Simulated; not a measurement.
# Hf2Co2, PBE0: a self-consistent calculation at fixed positions

Program: an electronic-structure code (development build), plane waves with its own PAW datasets. The cell is strained, with displaced atoms. It was generated, and needn't be a real material.

## Input

Lengths are in Å, energies in eV and positions fractional. Keys for the starting density, mixing and convergence are left out.

```yaml
crystal:
  lattice:
    - [6.380331, -0.058573, 0.107757]
    - [-0.029287, 3.061652, 0.018696]
    - [0.053878, 0.018696, 3.011973]
  atoms:
    - { symbol: Hf, position: [0.245315, 0.511366, 0.488551] }
    - { symbol: Hf, position: [0.750315, 0.492716, 0.496208] }
    - { symbol: Co, position: [0.995759, 0.998701, 0.013339], spin: 3.0 }
    - { symbol: Co, position: [0.495866, 0.980424, 0.989764], spin: 3.0 }
kpoints:
  mp_grid: { grid: [3, 6, 6], shift: [0, 0, 0] }
magnetization:
  spin_polarized: true
scf:
  occupations: { method: fermi_dirac }
hamiltonian:
  pseudopotentials: { kind: paw }
  xc: pbe0
basis:
  ecutwfc: 420
```

## Result

- Free energy: -41688.7051 eV per cell, -10422.1763 eV per atom (its zero depends on the PAW datasets)
- Energy extrapolated to zero smearing: -41688.6991 eV per cell
- Valence electrons: 86
- k-points at the start of the run: 56
- Spin: collinear
- Total spin moment of the cell: about 2.0 μB

Electrons near each atom are the smooth valence density's integral over a sphere (radii in Å: Hf 1.40, Co 1.39). The spheres may overlap, only waves up to 11 Å⁻¹ are summed, and the values aren't ionic charges. The spin moments are the program's own, from other spheres that don't overlap.

| Atom | Electrons | Spin moment, μB |
|---|---|---|
| Hf 1 | 24.22 | -0.20 |
| Hf 2 | 24.23 | -0.21 |
| Co 3 | 17.07 | 1.60 |
| Co 4 | 17.02 | 1.60 |

Long-wave Fourier components of the smooth valence density, as its integral over the cell times exp(-iG·r), in electrons:

| h k l | d, Å | Re | Im |
|---|---|---|---|
| 1 0 0 | 6.377 | 0.74 | 0.02 |
| 2 0 0 | 3.188 | -10.1 | 0.39 |
| 0 1 0 | 3.061 | -9.68 | 2.14 |
| 0 0 1 | 3.010 | -9.50 | -1.93 |
| 1 -1 0 | 2.780 | -2.39 | 1.34 |
| 1 0 1 | 2.760 | -1.27 | -1.87 |
| 1 1 0 | 2.739 | 1.52 | -1.37 |
| 1 0 -1 | 2.686 | 0.20 | 1.77 |
| 2 -1 0 | 2.229 | 47.9 | 0.82 |
| 2 0 1 | 2.228 | 47.8 | 2.93 |
| 2 1 0 | 2.187 | 47.0 | 2.82 |
| 0 1 1 | 2.160 | 46.5 | 2.05 |
| 2 0 -1 | 2.152 | 46.4 | 0.73 |
| 0 1 -1 | 2.133 | 45.9 | -0.05 |

This state isn't known to be the ground state.
